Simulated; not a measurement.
# HgAg2Pb4, a composed functional: a self-consistent calculation at fixed positions

Program: an electronic-structure code (development build), plane waves with its own PAW datasets. The cell is a known structure type with other elements put in, at an estimated volume. It was generated, and needn't be a real material.

## Input

Lengths are in Å, energies in eV and positions fractional. Keys for the starting density, mixing and convergence are left out.

```yaml
crystal:
  lattice:
    - [5.812628, 0.0, 0.0]
    - [0.0, 5.812628, 0.0]
    - [0.0, 0.0, 5.812628]
  atoms:
    - { symbol: Hg, position: [0.0, 0.0, 0.0] }
    - { symbol: Ag, position: [0.0, 0.5, 0.5] }
    - { symbol: Ag, position: [0.5, 0.0, 0.5] }
    - { symbol: Pb, position: [0.27, 0.27, 0.225] }
    - { symbol: Pb, position: [0.27, 0.73, 0.775] }
    - { symbol: Pb, position: [0.73, 0.73, 0.225] }
    - { symbol: Pb, position: [0.73, 0.27, 0.775] }
kpoints:
  mp_grid: { grid: [2, 2, 2], shift: [0, 0, 0] }
magnetization:
  spin_polarized: false
scf:
  occupations: { method: fermi_dirac }
hamiltonian:
  pseudopotentials: { kind: paw }
  xc:
    exchange: pbe
    correlation: pbe
    exx: [{ coeff: 0.239, omega: 0.717 }, { coeff: 0.039 }]
basis:
  ecutwfc: 420
```

## Result

The hybrid ran on the mesh above. Its free energy and density were then corrected to a 3×3×3 mesh, by adding the change that a PBE run showed between the two meshes.

- Free energy: -76634.2579 eV per cell, -10947.7511 eV per atom (its zero depends on the PAW datasets)
- Valence electrons: 114
- k-points at the start of the run: 6
- Spin: not polarised

Electrons near each atom are the smooth valence density's integral over a sphere (radii in Å: Hg 1.40, Ag 1.40, Pb 1.40). The spheres may overlap, only waves up to 11 Å⁻¹ are summed, and the values aren't ionic charges.

| Atom | Electrons |
|---|---|
| Hg 1 | 19.01 |
| Ag 2 | 18.34 |
| Ag 3 | 18.34 |
| Pb 4 | 12.15 |
| Pb 5 | 12.15 |
| Pb 6 | 12.15 |
| Pb 7 | 12.15 |

Long-wave Fourier components of the smooth valence density, as its integral over the cell times exp(-iG·r), in electrons:

| h k l | d, Å | Re | Im |
|---|---|---|---|
| 0 0 1 | 5.813 | -9.07 | 0.00 |
| 0 1 0 | 5.813 | 11.6 | 0.00 |
| 1 0 0 | 5.813 | 11.6 | 0.00 |
| 0 1 1 | 4.110 | 14.6 | 0.00 |
| 0 1 -1 | 4.110 | 14.6 | 0.00 |
| 1 0 1 | 4.110 | 14.6 | 0.00 |
| 1 0 -1 | 4.110 | 14.6 | 0.00 |
| 1 1 0 | 4.110 | -14.3 | 0.00 |
| 1 -1 0 | 4.110 | -14.3 | 0.00 |
| 1 1 1 | 3.356 | 40.9 | 32.2 |
| 1 1 -1 | 3.356 | 40.9 | -32.2 |
| 1 -1 1 | 3.356 | 40.9 | -32.2 |
| 1 -1 -1 | 3.356 | 40.9 | 32.2 |
| 0 0 2 | 2.906 | 9.36 | 0.00 |

This state isn't known to be the ground state.
